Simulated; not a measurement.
# Pr2Tl, PBE with spin-orbit coupling: a self-consistent calculation at fixed positions

Program: an electronic-structure code (development build), plane waves with its own PAW datasets. The cell is a crystal's, with a point defect. It was generated, and needn't be a real material.

## Input

Lengths are in Å, energies in eV and positions fractional. Keys for the starting density, mixing and convergence are left out.

```yaml
crystal:
  lattice:
    - [4.633998, 0.01124, 0.069314]
    - [0.01124, 4.829884, -0.085704]
    - [0.069314, -0.085704, 4.95602]
  atoms:
    - { symbol: Pr, position: [0.951668, 0.493913, 0.563703], spin: 2, spin_axis: [0.01398, -0.01729, 0.99975] }
    - { symbol: Pr, position: [0.499905, 0.994482, 0.516569], spin: 2, spin_axis: [0.01398, -0.01729, 0.99975] }
    - { symbol: Tl, position: [0.991252, 0.026644, 0.011172] }
kpoints:
  mp_grid: { grid: [4, 4, 4], shift: [0.0, 0.5, 0.5] }
magnetization:
  noncollinear: true
  spin_orbit: true
scf:
  occupations: { method: fermi_dirac }
hamiltonian:
  pseudopotentials: { kind: paw_fr }
  xc: pbe
basis:
  ecutwfc: 420
```

## Result

- Free energy: -25361.9867 eV per cell, -8453.9956 eV per atom (its zero depends on the PAW datasets)
- Energy extrapolated to zero smearing: -25361.7910 eV per cell
- Valence electrons: 39
- k-points at the start of the run: 64
- Spin: spinor wavefunctions
- Total spin moment of the cell: about (0.7, 0.2, -5.6) μB

Electrons near each atom are the smooth valence density's integral over a sphere (radii in Å: Pr 1.40, Tl 1.40). The spheres may overlap, only waves up to 11 Å⁻¹ are summed, and the values aren't ionic charges. The spin moments are the program's own, under a smooth weight round each atom that overlaps its neighbours', so an atom can show some of a neighbour's spin and they needn't add up to the total.

| Atom | Electrons | Spin moment (x, y, z), μB |
|---|---|---|
| Pr 1 | 10.51 | 0.29, 0.07, -2.13 |
| Pr 2 | 10.51 | 0.27, 0.07, -2.12 |
| Tl 3 | 11.39 | 0.00, 0.00, -0.02 |

Long-wave Fourier components of the smooth valence density, as its integral over the cell times exp(-iG·r), in electrons:

| h k l | d, Å | Re | Im |
|---|---|---|---|
| 0 0 1 | 4.952 | -7.47 | 3.83 |
| 0 1 0 | 4.828 | 9.87 | -1.72 |
| 1 0 0 | 4.633 | 9.36 | 3.17 |
| 0 1 -1 | 3.519 | 7.38 | 1.15 |
| 1 0 1 | 3.433 | 7.80 | -0.21 |
| 0 1 1 | 3.398 | 7.09 | -3.68 |
| 1 1 0 | 3.352 | -4.73 | -3.23 |
| 1 0 -1 | 3.335 | 9.02 | -2.61 |
| 1 -1 0 | 3.333 | -4.98 | 0.27 |
| 1 -1 1 | 2.825 | 16.6 | -0.43 |
| 1 1 -1 | 2.780 | 15.0 | 3.87 |
| 1 1 1 | 2.771 | 16.2 | -1.76 |
| 1 -1 -1 | 2.709 | 14.5 | 5.10 |
| 0 0 2 | 2.476 | 12.4 | -4.69 |

A later search on this cell and these settings reached a state 1.4 meV per atom lower, so the state above isn't the ground state. An open f shell has many self-consistent states, and a run often ends in a higher one.
